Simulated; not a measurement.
# Co2C2O6, r2SCAN: a self-consistent calculation at fixed positions

Program: an electronic-structure code (development build), plane waves with its own PAW datasets. The cell is a slab in vacuum. It was generated, and needn't be a real material.

## Input

Lengths are in Å, energies in eV and positions fractional. Keys for the starting density, mixing and convergence are left out.

```yaml
crystal:
  lattice:
    - [4.778372, 0.0, 0.0]
    - [-2.303782, 3.862193, 0.0]
    - [0.0, 0.0, 20.78477713]
  atoms:
    - { symbol: Co, position: [0.924261, 0.149158, 0.46829398] }
    - { symbol: Co, position: [0.276534, 0.847702, 0.59104685] }
    - { symbol: C, position: [0.200883, 0.788691, 0.41514787] }
    - { symbol: C, position: [0.586965, 0.451711, 0.53221041] }
    - { symbol: O, position: [0.942682, 0.538478, 0.40895315] }
    - { symbol: O, position: [0.516348, 0.801915, 0.41252765] }
    - { symbol: O, position: [0.214762, 0.059296, 0.41819725] }
    - { symbol: O, position: [0.863833, 0.776676, 0.53564058] }
    - { symbol: O, position: [0.32476, 0.487733, 0.53234246] }
    - { symbol: O, position: [0.578182, 0.193507, 0.53295664] }
kpoints:
  mp_grid: { grid: [5, 5, 1], shift: [0.5, 0.0, 0.0] }
magnetization:
  spin_polarized: false
scf:
  occupations: { method: fermi_dirac }
  lower_state_search: "off"
hamiltonian:
  pseudopotentials: { kind: paw }
  xc: r2scan
efield:
  axis: 3
  dipole_correction: true
basis:
  ecutwfc: 500
```

## Result

- Free energy: -14166.6260 eV per cell, -1416.6626 eV per atom (its zero depends on the PAW datasets)
- Energy extrapolated to zero smearing: -14166.4807 eV per cell
- Valence electrons: 78
- k-points at the start of the run: 13
- Spin: not polarised

Electrons near each atom are the smooth valence density's integral over a sphere (radii in Å: Co 1.39, C 1.06, O 0.95). The spheres may overlap, only waves up to 11 Å⁻¹ are summed, and the values aren't ionic charges.

| Atom | Electrons |
|---|---|
| Co 1 | 16.45 |
| Co 2 | 16.28 |
| C 3 | 6.33 |
| C 4 | 6.08 |
| O 5 | 6.08 |
| O 6 | 5.64 |
| O 7 | 6.11 |
| O 8 | 5.84 |
| O 9 | 5.88 |
| O 10 | 6.23 |

Long-wave Fourier components of the smooth valence density, as the integral over the cell of the density times exp(-iG·r), in electrons:

| h k l | d, Å | Re | Im |
|---|---|---|---|
| 0 0 1 | 20.785 | -70.7 | -1.05 |
| 0 0 2 | 10.392 | 51.3 | 1.69 |
| 0 0 3 | 6.928 | -26.1 | -1.61 |
| 0 0 4 | 5.196 | 2.52 | 0.76 |
| 0 0 5 | 4.157 | 13.5 | 0.56 |
| 1 0 0 | 4.104 | 5.94 | -9.60 |
| 1 0 1 | 4.026 | -0.24 | 1.31 |
| 1 0 -1 | 4.026 | -11.6 | 12.6 |
| 1 -1 0 | 4.023 | -10.2 | 0.68 |
| 1 -1 1 | 3.950 | 12.6 | -5.58 |
| 1 -1 -1 | 3.950 | 2.45 | 1.74 |
| 0 1 0 | 3.862 | 13.4 | 5.96 |
| 1 0 2 | 3.817 | -3.60 | 10.2 |
| 1 0 -2 | 3.817 | 15.2 | -10.2 |

This state isn't known to be the ground state. Spin polarisation was switched off, and a magnetic state may lie much lower.
